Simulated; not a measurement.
# Na2MgC2O6, PBE: a self-consistent calculation at fixed positions

Program: an electronic-structure code (development build), plane waves with its own PAW datasets. The cell is a slab in vacuum. It was generated, and needn't be a real material.

## Input

Lengths are in Å, energies in eV and positions fractional. Keys for the starting density, mixing and convergence are left out.

```yaml
crystal:
  lattice:
    - [4.936427, 0.0, 0.0]
    - [-2.443493, -4.301615, 0.0]
    - [0.0, 0.0, 20.62444684]
  atoms:
    - { symbol: Na, position: [0.906477, 0.132336, 0.43654895] }
    - { symbol: Na, position: [0.233083, 0.789677, 0.38944567] }
    - { symbol: Mg, position: [0.237619, 0.763739, 0.54507227] }
    - { symbol: C, position: [0.888299, 0.098457, 0.60656509] }
    - { symbol: C, position: [0.568632, 0.434928, 0.48742875] }
    - { symbol: O, position: [0.978138, 0.392379, 0.60538252] }
    - { symbol: O, position: [0.108961, 0.020089, 0.61055433] }
    - { symbol: O, position: [0.607299, 0.897298, 0.60594511] }
    - { symbol: O, position: [0.485107, 0.163931, 0.48340942] }
    - { symbol: O, position: [0.35089, 0.52238, 0.48340312] }
    - { symbol: O, position: [0.843772, 0.64011, 0.48300636] }
kpoints:
  mp_grid: { grid: [4, 4, 1], shift: [0.0, 0.5, 0.0] }
magnetization:
  spin_polarized: false
scf:
  occupations: { method: fermi_dirac }
hamiltonian:
  pseudopotentials: { kind: paw }
  xc: pbe
basis:
  ecutwfc: 420
efield:
  axis: 3
  dipole_correction: true
```

## Result

- Free energy: -8803.7481 eV per cell, -800.3407 eV per atom (its zero depends on the PAW datasets)
- Energy extrapolated to zero smearing: -8803.6620 eV per cell
- Valence electrons: 72
- k-points at the start of the run: 8
- Spin: not polarised

Electrons near each atom are the smooth valence density's integral over a sphere (radii in Å: Na 1.40, Mg 1.40, C 1.06, O 0.95). The spheres may overlap, only waves up to 11 Å⁻¹ are summed, and the values aren't ionic charges.

| Atom | Electrons |
|---|---|
| Na 1 | 8.32 |
| Na 2 | 8.21 |
| Mg 3 | 9.50 |
| C 4 | 5.94 |
| C 5 | 6.37 |
| O 6 | 5.87 |
| O 7 | 5.80 |
| O 8 | 5.96 |
| O 9 | 6.13 |
| O 10 | 5.93 |
| O 11 | 6.06 |

Long-wave Fourier components of the smooth valence density, as its integral over the cell times exp(-iG·r), in electrons:

| h k l | d, Å | Re | Im |
|---|---|---|---|
| 0 0 1 | 20.624 | -63.3 | 5.18 |
| 0 0 2 | 10.312 | 41.2 | -7.18 |
| 0 0 3 | 6.875 | -15.7 | 4.36 |
| 0 0 4 | 5.156 | -3.31 | 2.29 |
| 0 1 0 | 4.302 | 6.61 | 6.60 |
| 1 0 0 | 4.292 | 6.90 | -8.14 |
| 1 -1 0 | 4.271 | -10.9 | 3.92 |
| 0 1 1 | 4.211 | -2.51 | -2.94 |
| 0 1 -1 | 4.211 | -5.71 | -8.14 |
| 1 0 1 | 4.202 | -6.83 | 9.37 |
| 1 0 -1 | 4.202 | -2.46 | 4.37 |
| 1 -1 1 | 4.182 | 5.35 | -1.34 |
| 1 -1 -1 | 4.182 | 12.7 | -3.61 |
| 0 0 5 | 4.125 | 10.4 | -9.63 |

This state isn't known to be the ground state.
